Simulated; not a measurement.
# SHf, r2SCAN: a self-consistent calculation at fixed positions

Program: an electronic-structure code (development build), plane waves with its own PAW datasets. The cell is a known structure type with other elements put in, then strained and with its atoms displaced. It was generated, and needn't be a real material.

## Input

Lengths are in Å, energies in eV and positions fractional. Keys for the starting density, mixing and convergence are left out.

```yaml
crystal:
  lattice:
    - [-0.007122, 2.664844, 2.665879]
    - [2.66741, 0.001935, 2.656821]
    - [2.685398, 2.673775, -0.016054]
  atoms:
    - { symbol: S, position: [0.999627, 0.022348, 0.003508] }
    - { symbol: Hf, position: [0.495389, 0.517554, 0.452054] }
kpoints:
  mp_grid: { grid: [6, 6, 6], shift: [0.5, 0.0, 0.5] }
magnetization:
  spin_polarized: false
scf:
  occupations: { method: fermi_dirac, width: 0.0172 }
  lower_state_search: "off"
hamiltonian:
  pseudopotentials: { kind: paw }
  xc: r2scan
basis:
  ecutwfc: 500
```

## Result

- Free energy: -16641.1199 eV per cell, -8320.5599 eV per atom (its zero depends on the PAW datasets)
- Energy extrapolated to zero smearing: -16641.1189 eV per cell
- Valence electrons: 32
- k-points at the start of the run: 108
- Spin: not polarised

Electrons near each atom are the smooth valence density's integral over a sphere (radii in Å: S 1.32, Hf 1.40). The spheres may overlap, only waves up to 11 Å⁻¹ are summed, and the values aren't ionic charges.

| Atom | Electrons |
|---|---|
| S 1 | 5.62 |
| Hf 2 | 23.96 |

Long-wave Fourier components of the smooth valence density, as the integral over the cell of the density times exp(-iG·r), in electrons:

| h k l | d, Å | Re | Im |
|---|---|---|---|
| 0 0 1 | 3.103 | -14.1 | -5.39 |
| 1 0 0 | 3.089 | -14.9 | -0.51 |
| 1 1 1 | 3.078 | -14.5 | -4.36 |
| 0 1 0 | 3.075 | -14.8 | 1.55 |
| 0 1 1 | 2.680 | 17.8 | 2.72 |
| 1 1 0 | 2.669 | 18.0 | -1.58 |
| 1 0 1 | 2.668 | 17.2 | 5.15 |
| 1 0 -1 | 1.900 | 11.6 | -3.04 |
| 1 1 2 | 1.895 | 10.5 | 5.52 |
| 0 1 -1 | 1.890 | 11.0 | -4.59 |
| 1 -1 0 | 1.887 | 11.8 | 1.65 |
| 2 1 1 | 1.885 | 11.5 | 2.67 |
| 1 2 1 | 1.882 | 11.8 | 1.05 |
| 0 1 2 | 1.621 | -7.90 | -4.27 |

This state isn't known to be the ground state.
